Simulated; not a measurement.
# NaLi5Cr4, a composed functional: a self-consistent calculation at fixed positions

Program: an electronic-structure code (development build), plane waves with its own PAW datasets. The cell is a known structure type with other elements put in, at an estimated volume. It was generated, and needn't be a real material.

## Input

Lengths are in Å, energies in eV and positions fractional. Keys for the starting density, mixing and convergence are left out.

```yaml
crystal:
  lattice:
    - [4.162577, 0.0, 0.0]
    - [-2.081288, 3.604897, 0.0]
    - [-2.081288, 1.201632, 9.344437]
  atoms:
    - { symbol: Na, position: [0.499, 0.501, 0.497] }
    - { symbol: Li, position: [0.591, 0.409, 0.773] }
    - { symbol: Li, position: [0.939, 0.061, 0.817] }
    - { symbol: Cr, position: [0.7673, 0.2327, 0.3019] }
    - { symbol: Cr, position: [0.6785, 0.3215, 0.0355] }
    - { symbol: Li, position: [0.855, 0.145, 0.565] }
    - { symbol: Cr, position: [0.2213, 0.7787, 0.6639] }
    - { symbol: Li, position: [0.06, 0.94, 0.18] }
    - { symbol: Cr, position: [0.3137, 0.6863, 0.9411] }
    - { symbol: Li, position: [0.138, 0.862, 0.414] }
kpoints:
  mp_grid: { grid: [5, 5, 2], shift: [0.0, 0.0, 0.5] }
magnetization:
  spin_polarized: false
scf:
  occupations: { method: fermi_dirac }
  lower_state_search: "off"
hamiltonian:
  pseudopotentials: { kind: paw }
  xc: { exchange: rpbe, correlation: lyp }
basis:
  ecutwfc: 420
```

## Result

- Free energy: -16037.7594 eV per cell, -1603.7759 eV per atom (its zero depends on the PAW datasets)
- Energy extrapolated to zero smearing: -16037.5165 eV per cell
- Valence electrons: 80
- k-points at the start of the run: 15
- Spin: not polarised

Electrons near each atom are the smooth valence density's integral over a sphere (radii in Å: Na 1.40, Li 1.40, Cr 1.40). The spheres may overlap, only waves up to 11 Å⁻¹ are summed, and the values aren't ionic charges.

| Atom | Electrons |
|---|---|
| Na 1 | 8.70 |
| Li 2 | 3.17 |
| Li 3 | 3.04 |
| Cr 4 | 13.14 |
| Cr 5 | 13.31 |
| Li 6 | 3.24 |
| Cr 7 | 13.27 |
| Li 8 | 2.92 |
| Cr 9 | 13.27 |
| Li 10 | 3.24 |

Long-wave Fourier components of the smooth valence density, as its integral over the cell times exp(-iG·r), in electrons:

| h k l | d, Å | Re | Im |
|---|---|---|---|
| 0 0 1 | 9.344 | 3.48 | 3.00 |
| 0 0 2 | 4.672 | 9.45 | 0.90 |
| 0 1 0 | 3.575 | -7.96 | -1.04 |
| 1 0 0 | 3.575 | -7.96 | 1.04 |
| 1 -1 -1 | 3.575 | -7.96 | -1.04 |
| 0 1 1 | 3.491 | -23.2 | -3.85 |
| 1 -1 0 | 3.491 | -23.2 | -3.85 |
| 1 0 -1 | 3.491 | -23.2 | 3.85 |
| 0 1 -1 | 3.206 | 15.9 | -0.51 |
| 1 0 1 | 3.206 | 15.9 | 0.51 |
| 1 -1 -2 | 3.206 | 15.9 | -0.51 |
| 0 0 3 | 3.115 | 17.5 | 6.17 |
| 0 1 2 | 3.032 | -10.7 | 0.40 |
| 1 0 -2 | 3.032 | -10.7 | -0.40 |

This state isn't known to be the ground state.
